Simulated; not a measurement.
# Sb4O8Pt15Sr3, PBE: a self-consistent calculation at fixed positions

Program: an electronic-structure code (development build), plane waves with its own PAW datasets. The cell is a stack of two films. It was generated, and needn't be a real material.

## Input

Lengths are in Å, energies in eV and positions fractional. Keys for the starting density, mixing and convergence are left out.

```yaml
crystal:
  lattice:
    - [4.438642, -0.113631, 0.001124]
    - [0.13317, -5.154094, -0.018193]
    - [0.004854, 0.067038, 19.602032]
  atoms:
    - { symbol: Sb, position: [0.167655, 0.375587, 0.122858] }
    - { symbol: Sb, position: [0.675387, 0.858578, 0.127183] }
    - { symbol: Sb, position: [0.705018, 0.2611, 0.279124] }
    - { symbol: Sb, position: [0.125146, 0.753086, 0.280573] }
    - { symbol: O, position: [0.961787, 0.655453, 0.090118] }
    - { symbol: O, position: [0.468331, 0.571914, 0.161308] }
    - { symbol: O, position: [0.377092, 0.079746, 0.162152] }
    - { symbol: O, position: [0.878839, 0.16064, 0.090521] }
    - { symbol: O, position: [0.340018, 0.302848, 0.026776] }
    - { symbol: O, position: [0.838929, 0.920539, 0.222187] }
    - { symbol: O, position: [0.025614, 0.415775, 0.220263] }
    - { symbol: O, position: [0.513099, 0.819931, 0.029053] }
    - { symbol: Pt, position: [0.075195, 0.430518, 0.473639] }
    - { symbol: Pt, position: [0.07929, 0.918709, 0.700757] }
    - { symbol: Pt, position: [0.068556, 0.410929, 0.923235] }
    - { symbol: Pt, position: [0.066142, 0.922943, 0.47342] }
    - { symbol: Pt, position: [0.064994, 0.421991, 0.700599] }
    - { symbol: Pt, position: [0.061326, 0.915195, 0.919285] }
    - { symbol: Pt, position: [0.087451, 0.177791, 0.362873] }
    - { symbol: Pt, position: [0.060073, 0.670871, 0.585262] }
    - { symbol: Pt, position: [0.078768, 0.172822, 0.811388] }
    - { symbol: Pt, position: [0.573669, 0.175908, 0.437147] }
    - { symbol: Pt, position: [0.578504, 0.666717, 0.65913] }
    - { symbol: Pt, position: [0.581716, 0.159558, 0.885731] }
    - { symbol: Pt, position: [0.571378, 0.66975, 0.513114] }
    - { symbol: Pt, position: [0.56867, 0.17, 0.735607] }
    - { symbol: Pt, position: [0.583841, 0.670069, 0.957649] }
    - { symbol: Sr, position: [0.585482, 0.671596, 0.363697] }
    - { symbol: Sr, position: [0.588143, 0.167981, 0.587658] }
    - { symbol: Sr, position: [0.580723, 0.666348, 0.812487] }
kpoints:
  mp_grid: { grid: [4, 4, 1], shift: [0.5, 0.5, 0.0] }
magnetization:
  spin_polarized: false
scf:
  occupations: { method: fermi_dirac }
  lower_state_search: "off"
hamiltonian:
  pseudopotentials: { kind: paw }
  xc: pbe
basis:
  ecutwfc: 420
```

## Result

- Free energy: -228941.4113 eV per cell, -7631.3804 eV per atom (its zero depends on the PAW datasets)
- Energy extrapolated to zero smearing: -228941.1404 eV per cell
- Valence electrons: 408
- k-points at the start of the run: 8
- Spin: not polarised

Electrons near each atom are the smooth valence density's integral over a sphere (radii in Å: Sb 1.40, O 0.95, Pt 1.40, Sr 1.40). The spheres may overlap, only waves up to 11 Å⁻¹ are summed, and the values aren't ionic charges.

| Atom | Electrons |
|---|---|
| Sb 1 | 14.70 |
| Sb 2 | 14.61 |
| Sb 3 | 13.43 |
| Sb 4 | 13.56 |
| O 5 | 6.04 |
| O 6 | 5.89 |
| O 7 | 5.90 |
| O 8 | 5.84 |
| O 9 | 5.49 |
| O 10 | 5.85 |
| O 11 | 5.80 |
| O 12 | 6.00 |
| Pt 13 | 17.42 |
| Pt 14 | 17.35 |
| Pt 15 | 17.21 |
| Pt 16 | 17.36 |
| Pt 17 | 17.35 |
| Pt 18 | 17.26 |
| Pt 19 | 17.44 |
| Pt 20 | 17.41 |
| Pt 21 | 17.44 |
| Pt 22 | 17.26 |
| Pt 23 | 17.25 |
| Pt 24 | 17.21 |
| Pt 25 | 17.27 |
| Pt 26 | 17.24 |
| Pt 27 | 17.92 |
| Sr 28 | 8.48 |
| Sr 29 | 8.27 |
| Sr 30 | 8.27 |

Long-wave Fourier components of the smooth valence density, as its integral over the cell times exp(-iG·r), in electrons:

| h k l | d, Å | Re | Im |
|---|---|---|---|
| 0 0 1 | 19.602 | -15.0 | 27.0 |
| 0 0 2 | 9.801 | 8.60 | 10.3 |
| 0 0 3 | 6.534 | -12.4 | -4.94 |
| 0 1 0 | 5.149 | 1.47 | -6.54 |
| 0 1 -1 | 4.989 | 7.12 | -10.2 |
| 0 1 1 | 4.971 | 4.44 | -7.25 |
| 0 0 4 | 4.900 | -4.24 | 53.6 |
| 0 1 -2 | 4.571 | -58.5 | 3.60 |
| 0 1 2 | 4.545 | 27.3 | 52.7 |
| 1 0 0 | 4.434 | 26.9 | -2.78 |
| 1 0 1 | 4.326 | -6.21 | 0.26 |
| 1 0 -1 | 4.324 | -15.2 | 4.46 |
| 0 1 -3 | 4.058 | 27.8 | 32.7 |
| 1 0 2 | 4.041 | -7.45 | 6.46 |

This state isn't known to be the ground state.
